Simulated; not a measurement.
# Tb2As4Cu2, PBE: a self-consistent calculation at fixed positions

Program: an electronic-structure code (development build), plane waves with its own PAW datasets. The cell matches entry 8100825 of the Crystallography Open Database, at 1.025 times its volume per atom.

## Input

Lengths are in Å, energies in eV and positions fractional. Keys for the starting density, mixing and convergence are left out.

```yaml
crystal:
  lattice:
    - [3.93336811, 0.0, 0.0]
    - [0.0, 3.93336811, 0.0]
    - [0.0, 0.0, 9.98315245]
  atoms:
    - { symbol: Tb, position: [0.25, 0.25, 0.23803], spin: 6.0 }
    - { symbol: Tb, position: [0.75, 0.75, 0.76197], spin: -6.0 }
    - { symbol: As, position: [0.75, 0.25, 0.0] }
    - { symbol: As, position: [0.25, 0.75, 0.0] }
    - { symbol: As, position: [0.75, 0.75, 0.34006] }
    - { symbol: As, position: [0.25, 0.25, 0.65994] }
    - { symbol: Cu, position: [0.75, 0.25, 0.5], spin: 1.0 }
    - { symbol: Cu, position: [0.25, 0.75, 0.5], spin: -1.0 }
kpoints:
  mp_grid: { grid: [5, 5, 2], shift: [0.0, 0.0, 0.0] }
magnetization:
  spin_polarized: true
scf:
  occupations: { method: fermi_dirac }
hamiltonian:
  pseudopotentials: { kind: paw }
  xc: pbe
basis:
  ecutwfc: 420
```

## Result

- Free energy: -52568.9323 eV per cell, -6571.1165 eV per atom (its zero depends on the PAW datasets)
- Energy extrapolated to zero smearing: -52568.7302 eV per cell
- Valence electrons: 136
- k-points at the start of the run: 26 (the crystal's symmetry wasn't imposed)
- Spin: collinear
- Total spin moment of the cell: about 0.0 μB

Electrons near each atom are the smooth valence density's integral over a sphere (radii in Å: Tb 1.40, As 1.40, Cu 1.40). The spheres may overlap, only waves up to 11 Å⁻¹ are summed, and the values aren't ionic charges. The spin moments are the program's own, from other spheres that don't overlap.

| Atom | Electrons | Spin moment, μB |
|---|---|---|
| Tb 1 | 16.75 | 5.86 |
| Tb 2 | 16.75 | -5.86 |
| As 3 | 13.97 | 0.00 |
| As 4 | 13.97 | 0.00 |
| As 5 | 14.29 | 0.00 |
| As 6 | 14.29 | 0.00 |
| Cu 7 | 18.60 | 0.00 |
| Cu 8 | 18.60 | 0.00 |

Long-wave Fourier components of the smooth valence density, as its integral over the cell times exp(-iG·r), in electrons:

| h k l | d, Å | Re | Im |
|---|---|---|---|
| 0 0 1 | 9.983 | -20.9 | 0.00 |
| 0 0 2 | 4.992 | 18.4 | 0.00 |
| 0 1 1 | 3.660 | -7.15 | 0.00 |
| 0 1 -1 | 3.660 | 7.16 | 0.00 |
| 1 0 1 | 3.660 | -7.16 | 0.00 |
| 1 0 -1 | 3.660 | 7.16 | 0.00 |
| 0 0 3 | 3.328 | 6.64 | 0.00 |
| 0 1 2 | 3.089 | -22.1 | 0.00 |
| 0 1 -2 | 3.089 | 22.1 | 0.00 |
| 1 0 2 | 3.089 | -22.1 | 0.00 |
| 1 0 -2 | 3.089 | 22.1 | 0.00 |
| 1 1 0 | 2.781 | 6.49 | 0.00 |
| 1 -1 0 | 2.781 | -6.49 | 0.00 |
| 1 1 1 | 2.679 | -0.59 | 0.00 |

This state isn't known to be the ground state. An open f shell has many self-consistent states, and a run often ends in a higher one.
